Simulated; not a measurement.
# Sb2Co2Cr2, r2SCAN: a self-consistent calculation at fixed positions

Program: an electronic-structure code (development build), plane waves with its own PAW datasets. The cell is a known structure type with other elements put in, at an estimated volume. It was generated, and needn't be a real material.

## Input

Lengths are in Å, energies in eV and positions fractional. Keys for the starting density, mixing and convergence are left out.

```yaml
crystal:
  lattice:
    - [4.460295, 0.0, 0.0]
    - [-2.230148, 3.862734, 0.0]
    - [0.0, 0.0, 5.608069]
  atoms:
    - { symbol: Sb, position: [0.3333, 0.6667, 0.75] }
    - { symbol: Sb, position: [0.6666, 0.3333, 0.25] }
    - { symbol: Co, position: [0.3333, 0.6667, 0.25] }
    - { symbol: Co, position: [0.6666, 0.3333, 0.75] }
    - { symbol: Cr, position: [0.0, 0.0, 0.0] }
    - { symbol: Cr, position: [0.0, 0.0, 0.5] }
kpoints:
  mp_grid: { grid: [5, 5, 3], shift: [0.0, 0.0, 0.0] }
magnetization:
  spin_polarized: false
scf:
  occupations: { method: gaussian, width: 0.0724 }
  lower_state_search: "off"
hamiltonian:
  pseudopotentials: { kind: paw }
  xc: r2scan
basis:
  ecutwfc: 500
```

## Result

- Free energy: -30022.7694 eV per cell, -5003.7949 eV per atom (its zero depends on the PAW datasets)
- Energy extrapolated to zero smearing: -30022.7529 eV per cell
- Valence electrons: 92
- k-points at the start of the run: 18
- Spin: not polarised

Electrons near each atom are the smooth valence density's integral over a sphere (radii in Å: Sb 1.40, Co 1.39, Cr 1.40). The spheres may overlap, only waves up to 11 Å⁻¹ are summed, and the values aren't ionic charges.

| Atom | Electrons |
|---|---|
| Sb 1 | 13.25 |
| Sb 2 | 13.25 |
| Co 3 | 16.74 |
| Co 4 | 16.74 |
| Cr 5 | 13.09 |
| Cr 6 | 13.09 |

Long-wave Fourier components of the smooth valence density, as its integral over the cell times exp(-iG·r), in electrons:

| h k l | d, Å | Re | Im |
|---|---|---|---|
| 0 1 0 | 3.863 | -3.08 | 0.00 |
| 1 -1 0 | 3.863 | -3.09 | -0.01 |
| 1 0 0 | 3.863 | -3.09 | -0.01 |
| 0 1 1 | 3.181 | 6.50 | 0.00 |
| 0 1 -1 | 3.181 | -6.50 | 0.00 |
| 1 -1 1 | 3.181 | 6.50 | 0.00 |
| 1 -1 -1 | 3.181 | -6.50 | 0.00 |
| 1 0 1 | 3.181 | -6.50 | 0.00 |
| 1 0 -1 | 3.181 | 6.50 | 0.00 |
| 0 0 2 | 2.804 | -23.3 | 0.00 |
| 0 1 2 | 2.269 | 32.2 | 0.00 |
| 0 1 -2 | 2.269 | 32.2 | 0.00 |
| 1 0 2 | 2.269 | 32.2 | 0.01 |
| 1 0 -2 | 2.269 | 32.2 | 0.01 |

This state isn't known to be the ground state.
